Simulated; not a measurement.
# CH4, PBEsol: a self-consistent calculation at fixed positions

Program: an electronic-structure code (development build), plane waves with its own PAW datasets. The system is an isolated atom, molecule or cluster in a periodic box.

## Input

Lengths are in Å, energies in eV and positions fractional. Keys for the starting density, mixing and convergence are left out.

```yaml
crystal:
  lattice:
    - [10.351674, 0.0, 0.0]
    - [0.0, 10.346622, 0.0]
    - [0.0, 0.0, 10.389053]
  atoms:
    - { symbol: C, position: [0.491715525, 0.492791733, 0.474146974] }
    - { symbol: H, position: [0.509102029, 0.513618909, 0.580616013] }
    - { symbol: H, position: [0.420898335, 0.421103845, 0.473278349] }
    - { symbol: H, position: [0.469469979, 0.578896155, 0.419383987] }
    - { symbol: H, position: [0.579101665, 0.450709212, 0.431815042] }
kpoints:
  mp_grid: { grid: [1, 1, 1], shift: [0.0, 0.0, 0.0] }
magnetization:
  spin_polarized: false
scf:
  occupations: { method: fixed }
  lower_state_search: "off"
hamiltonian:
  pseudopotentials: { kind: paw }
  xc: pbesol
basis:
  ecutwfc: 420
```

## Result

- Free energy: -310.2799 eV per cell, -62.0560 eV per atom (its zero depends on the PAW datasets)
- Valence electrons: 8
- k-points at the start of the run: 1
- Spin: not polarised

Electrons near each atom are the smooth valence density's integral over a sphere (radii in Å: C 1.06, H 0.66). The spheres may overlap, only waves up to 11 Å⁻¹ are summed, and the values aren't ionic charges.

| Atom | Electrons |
|---|---|
| C 1 | 4.60 |
| H 2 | 0.80 |
| H 3 | 0.93 |
| H 4 | 0.87 |
| H 5 | 0.86 |

Long-wave Fourier components of the smooth valence density, as its integral over the cell times exp(-iG·r), in electrons:

| h k l | d, Å | Re | Im |
|---|---|---|---|
| 0 0 1 | 10.389 | -7.30 | -1.17 |
| 1 0 0 | 10.352 | -7.42 | -0.33 |
| 0 1 0 | 10.347 | -7.41 | -0.38 |
| 1 0 1 | 7.333 | 6.74 | 1.39 |
| 1 0 -1 | 7.333 | 6.81 | -0.74 |
| 0 1 1 | 7.331 | 6.72 | 1.44 |
| 0 1 -1 | 7.331 | 6.81 | -0.66 |
| 1 1 0 | 7.318 | 6.88 | 0.56 |
| 1 -1 0 | 7.318 | 6.88 | -0.03 |
| 1 1 1 | 5.983 | -6.21 | -1.58 |
| 1 1 -1 | 5.983 | -6.33 | 0.42 |
| 1 -1 1 | 5.983 | -6.31 | -0.86 |
| 1 -1 -1 | 5.983 | -6.30 | 0.94 |
| 0 0 2 | 5.194 | 5.53 | 1.99 |

This state isn't known to be the ground state.
